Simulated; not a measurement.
# Be16O15, r2SCAN: a self-consistent calculation at fixed positions

Program: an electronic-structure code (development build), plane waves with its own PAW datasets. The cell is a crystal's, with a point defect. It was generated, and needn't be a real material.

## Input

Lengths are in Å, energies in eV and positions fractional. Keys for the starting density, mixing and convergence are left out.

```yaml
crystal:
  lattice:
    - [5.37321729, 0.0, 0.0]
    - [-2.68660864, 4.65334267, 0.0]
    - [0.0, 0.0, 8.67774592]
  atoms:
    - { symbol: Be, position: [0.166666667, 0.833333333, 0.0] }
    - { symbol: Be, position: [0.166666667, 0.833333333, 0.5] }
    - { symbol: Be, position: [0.166015022, 0.333007511, 0.999881727], spin: 0.25 }
    - { symbol: Be, position: [0.166666667, 0.333333333, 0.5] }
    - { symbol: Be, position: [0.666992489, 0.833984978, 0.999881727], spin: 0.25 }
    - { symbol: Be, position: [0.666666667, 0.833333333, 0.5] }
    - { symbol: Be, position: [0.666992489, 0.333007511, 0.999881727], spin: 0.25 }
    - { symbol: Be, position: [0.666666667, 0.333333333, 0.5] }
    - { symbol: Be, position: [0.333333333, 0.666666667, 0.25] }
    - { symbol: Be, position: [0.333333333, 0.666666667, 0.75] }
    - { symbol: Be, position: [0.333333333, 0.166666667, 0.25] }
    - { symbol: Be, position: [0.333333333, 0.166666667, 0.75] }
    - { symbol: Be, position: [0.833333333, 0.666666667, 0.25] }
    - { symbol: Be, position: [0.833333333, 0.666666667, 0.75] }
    - { symbol: Be, position: [0.833333333, 0.166666667, 0.25] }
    - { symbol: Be, position: [0.833333333, 0.166666667, 0.75036891], spin: 0.25 }
    - { symbol: O, position: [0.166666667, 0.833333333, 0.1895] }
    - { symbol: O, position: [0.166666667, 0.833333333, 0.6895] }
    - { symbol: O, position: [0.166666667, 0.333333333, 0.1895] }
    - { symbol: O, position: [0.166666667, 0.333333333, 0.6895] }
    - { symbol: O, position: [0.666666667, 0.833333333, 0.1895] }
    - { symbol: O, position: [0.666666667, 0.833333333, 0.6895] }
    - { symbol: O, position: [0.666666667, 0.333333333, 0.1895] }
    - { symbol: O, position: [0.666666667, 0.333333333, 0.6895] }
    - { symbol: O, position: [0.333333333, 0.666666667, 0.4395] }
    - { symbol: O, position: [0.333333333, 0.666666667, 0.9395] }
    - { symbol: O, position: [0.333333333, 0.166666667, 0.4395] }
    - { symbol: O, position: [0.333333333, 0.166666667, 0.9395] }
    - { symbol: O, position: [0.833333333, 0.666666667, 0.4395] }
    - { symbol: O, position: [0.833333333, 0.666666667, 0.9395] }
    - { symbol: O, position: [0.833333333, 0.166666667, 0.4395] }
kpoints:
  mp_grid: { grid: [4, 4, 2], shift: [0.0, 0.0, 0.5] }
magnetization:
  spin_polarized: true
scf:
  occupations: { method: gaussian, width: 0.0329 }
hamiltonian:
  pseudopotentials: { kind: paw }
  xc: r2scan
basis:
  ecutwfc: 500
total_charge: 1
```

## Result

- Free energy: -10078.4525 eV per cell, -325.1114 eV per atom (its zero depends on the PAW datasets)
- Energy extrapolated to zero smearing: -10078.4525 eV per cell
- Valence electrons: 121
- k-points at the start of the run: 5
- Spin: collinear
- Total spin moment of the cell: about 1.0 μB

Electrons near each atom are the smooth valence density's integral over a sphere (radii in Å: Be 1.31, O 0.95). The spheres may overlap, only waves up to 11 Å⁻¹ are summed, and the values aren't ionic charges. The spin moments are the program's own, from other spheres that don't overlap.

| Atom | Electrons | Spin moment, μB |
|---|---|---|
| Be 1 | 4.53 | 0.00 |
| Be 2 | 4.52 | 0.00 |
| Be 3 | 3.67 | 0.03 |
| Be 4 | 4.51 | 0.00 |
| Be 5 | 3.67 | 0.03 |
| Be 6 | 4.51 | 0.00 |
| Be 7 | 3.67 | 0.03 |
| Be 8 | 4.51 | 0.00 |
| Be 9 | 4.51 | 0.00 |
| Be 10 | 4.53 | 0.00 |
| Be 11 | 4.51 | 0.00 |
| Be 12 | 4.53 | 0.00 |
| Be 13 | 4.51 | 0.00 |
| Be 14 | 4.53 | 0.00 |
| Be 15 | 4.52 | 0.00 |
| Be 16 | 3.72 | 0.02 |
| O 17 | 5.98 | 0.00 |
| O 18 | 5.98 | 0.00 |
| O 19 | 5.96 | 0.02 |
| O 20 | 5.96 | 0.02 |
| O 21 | 5.96 | 0.02 |
| O 22 | 5.96 | 0.02 |
| O 23 | 5.96 | 0.02 |
| O 24 | 5.96 | 0.02 |
| O 25 | 5.98 | 0.00 |
| O 26 | 5.96 | 0.02 |
| O 27 | 5.98 | 0.00 |
| O 28 | 5.96 | 0.02 |
| O 29 | 5.98 | 0.00 |
| O 30 | 5.96 | 0.02 |
| O 31 | 5.98 | 0.00 |

Long-wave Fourier components of the smooth valence density, as its integral over the cell times exp(-iG·r), in electrons:

| h k l | d, Å | Re | Im |
|---|---|---|---|
| 0 0 1 | 8.678 | -5.62 | -2.24 |
| 1 0 0 | 4.653 | -2.70 | -4.81 |
| 0 1 0 | 4.653 | -2.70 | 4.81 |
| 1 -1 0 | 4.653 | 2.70 | -4.81 |
| 0 0 2 | 4.339 | -3.95 | -3.73 |
| 1 0 1 | 4.101 | -0.74 | -5.27 |
| 1 0 -1 | 4.101 | -4.18 | -3.28 |
| 0 1 1 | 4.101 | -4.18 | 3.28 |
| 0 1 -1 | 4.101 | -0.74 | 5.27 |
| 1 -1 1 | 4.101 | 4.18 | -3.28 |
| 1 -1 -1 | 4.101 | 0.74 | -5.27 |
| 0 1 2 | 3.173 | -4.56 | 1.30 |
| 0 1 -2 | 3.173 | 1.08 | 4.63 |
| 1 0 2 | 3.173 | 1.08 | -4.63 |

This state isn't known to be the ground state.
